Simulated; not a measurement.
# O4H4Ca2, PBE: a self-consistent calculation at fixed positions

Program: an electronic-structure code (development build), plane waves with its own PAW datasets. The cell is a slab in vacuum. It was generated, and needn't be a real material.

## Input

Lengths are in Å, energies in eV and positions fractional. Keys for the starting density, mixing and convergence are left out.

```yaml
crystal:
  lattice:
    - [4.775481, 0.0, 0.0]
    - [0.039226, -3.444889, 0.0]
    - [0.0, 0.0, 23.15213872]
  atoms:
    - { symbol: O, position: [0.778163, 0.412127, 0.43444425] }
    - { symbol: O, position: [0.799317, 0.933936, 0.56895683] }
    - { symbol: O, position: [0.235732, 0.912821, 0.47680542] }
    - { symbol: O, position: [0.260101, 0.432536, 0.61322276] }
    - { symbol: H, position: [0.578668, 0.404261, 0.43054915] }
    - { symbol: H, position: [0.596871, 0.94762, 0.56585006] }
    - { symbol: H, position: [0.429062, 0.911008, 0.47469945] }
    - { symbol: H, position: [0.429671, 0.428702, 0.61293295] }
    - { symbol: Ca, position: [0.005565, 0.914955, 0.38677724] }
    - { symbol: Ca, position: [0.006736, 0.415517, 0.51992338] }
kpoints:
  mp_grid: { grid: [4, 5, 1], shift: [0.0, 0.0, 0.0] }
magnetization:
  spin_polarized: false
scf:
  occupations: { method: fermi_dirac }
hamiltonian:
  pseudopotentials: { kind: paw }
  xc: pbe
basis:
  ecutwfc: 420
efield:
  axis: 3
  dipole_correction: true
```

## Result

- Free energy: -5968.6005 eV per cell, -596.8600 eV per atom (its zero depends on the PAW datasets)
- Energy extrapolated to zero smearing: -5968.5157 eV per cell
- Valence electrons: 48
- k-points at the start of the run: 11
- Spin: not polarised

Electrons near each atom are the smooth valence density's integral over a sphere (radii in Å: O 0.95, H 0.66, Ca 1.40). The spheres may overlap, only waves up to 11 Å⁻¹ are summed, and the values aren't ionic charges.

| Atom | Electrons |
|---|---|
| O 1 | 5.87 |
| O 2 | 5.78 |
| O 3 | 5.91 |
| O 4 | 5.76 |
| H 5 | 1.08 |
| H 6 | 1.06 |
| H 7 | 1.18 |
| H 8 | 1.57 |
| Ca 9 | 8.48 |
| Ca 10 | 8.72 |

Long-wave Fourier components of the smooth valence density, as its integral over the cell times exp(-iG·r), in electrons:

| h k l | d, Å | Re | Im |
|---|---|---|---|
| 0 0 1 | 23.152 | -42.1 | -1.46 |
| 0 0 2 | 11.576 | 27.2 | 1.88 |
| 0 0 3 | 7.717 | -9.99 | -1.24 |
| 0 0 4 | 5.788 | -2.85 | 0.26 |
| 1 0 0 | 4.775 | 15.4 | -0.69 |
| 1 0 1 | 4.677 | -10.9 | -3.88 |
| 1 0 -1 | 4.677 | -16.2 | 4.19 |
| 0 0 5 | 4.630 | 8.04 | 0.39 |
| 1 0 2 | 4.414 | 5.22 | 6.34 |
| 1 0 -2 | 4.414 | 12.6 | -4.61 |
| 1 0 3 | 4.061 | -1.49 | -4.29 |
| 1 0 -3 | 4.061 | -5.85 | 2.23 |
| 0 0 6 | 3.859 | -6.26 | -0.52 |
| 1 0 4 | 3.683 | 1.34 | -2.35 |

This state isn't known to be the ground state.
